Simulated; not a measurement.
# Si, PBE: a self-consistent calculation at fixed positions

Program: an electronic-structure code (development build), plane waves with its own PAW datasets. The system is an isolated atom, molecule or cluster in a periodic box.

## Input

Lengths are in Å, energies in eV and positions fractional. Keys for the starting density, mixing and convergence are left out.

```yaml
crystal:
  lattice:
    - [9.495858, 0.0, 0.0]
    - [0.0, 6.199992, 0.0]
    - [0.0, 0.0, 5.380824]
  atoms:
    - { symbol: Si, position: [0.036865, 0.199533, 0.593001] }
kpoints:
  mp_grid: { grid: [1, 1, 1], shift: [0.0, 0.0, 0.0] }
magnetization:
  spin_polarized: false
scf:
  occupations: { method: fermi_dirac }
  lower_state_search: "off"
hamiltonian:
  pseudopotentials: { kind: paw }
  xc: pbe
basis:
  ecutwfc: 420
```

## Result

- Free energy: -630.6979 eV per cell, -630.6979 eV per atom (its zero depends on the PAW datasets)
- Energy extrapolated to zero smearing: -630.5228 eV per cell
- Valence electrons: 4
- k-points at the start of the run: 1
- Spin: not polarised

Electrons near each atom are the smooth valence density's integral over a sphere (radii in Å: Si 1.40). The spheres may overlap, only waves up to 11 Å⁻¹ are summed, and the values aren't ionic charges.

| Atom | Electrons |
|---|---|
| Si 1 | 2.54 |

Long-wave Fourier components of the smooth valence density, as its integral over the cell times exp(-iG·r), in electrons:

| h k l | d, Å | Re | Im |
|---|---|---|---|
| 1 0 0 | 9.496 | 3.29 | -0.78 |
| 0 1 0 | 6.200 | 0.89 | -2.70 |
| 0 0 1 | 5.381 | -2.23 | 1.47 |
| 1 1 0 | 5.191 | 0.21 | -2.41 |
| 1 -1 0 | 5.191 | 1.26 | 2.06 |
| 2 0 0 | 4.748 | 1.85 | -0.92 |
| 1 0 1 | 4.681 | -1.57 | 1.67 |
| 1 0 -1 | 4.681 | -2.15 | -0.79 |
| 0 1 1 | 4.064 | 0.51 | 1.86 |
| 0 1 -1 | 4.064 | -1.52 | 1.20 |
| 2 1 0 | 3.770 | -0.22 | -1.49 |
| 2 -1 0 | 3.770 | 1.06 | 1.07 |
| 1 1 1 | 3.736 | 0.79 | 1.46 |
| 1 1 -1 | 3.736 | -1.03 | 1.30 |

This state isn't known to be the ground state.
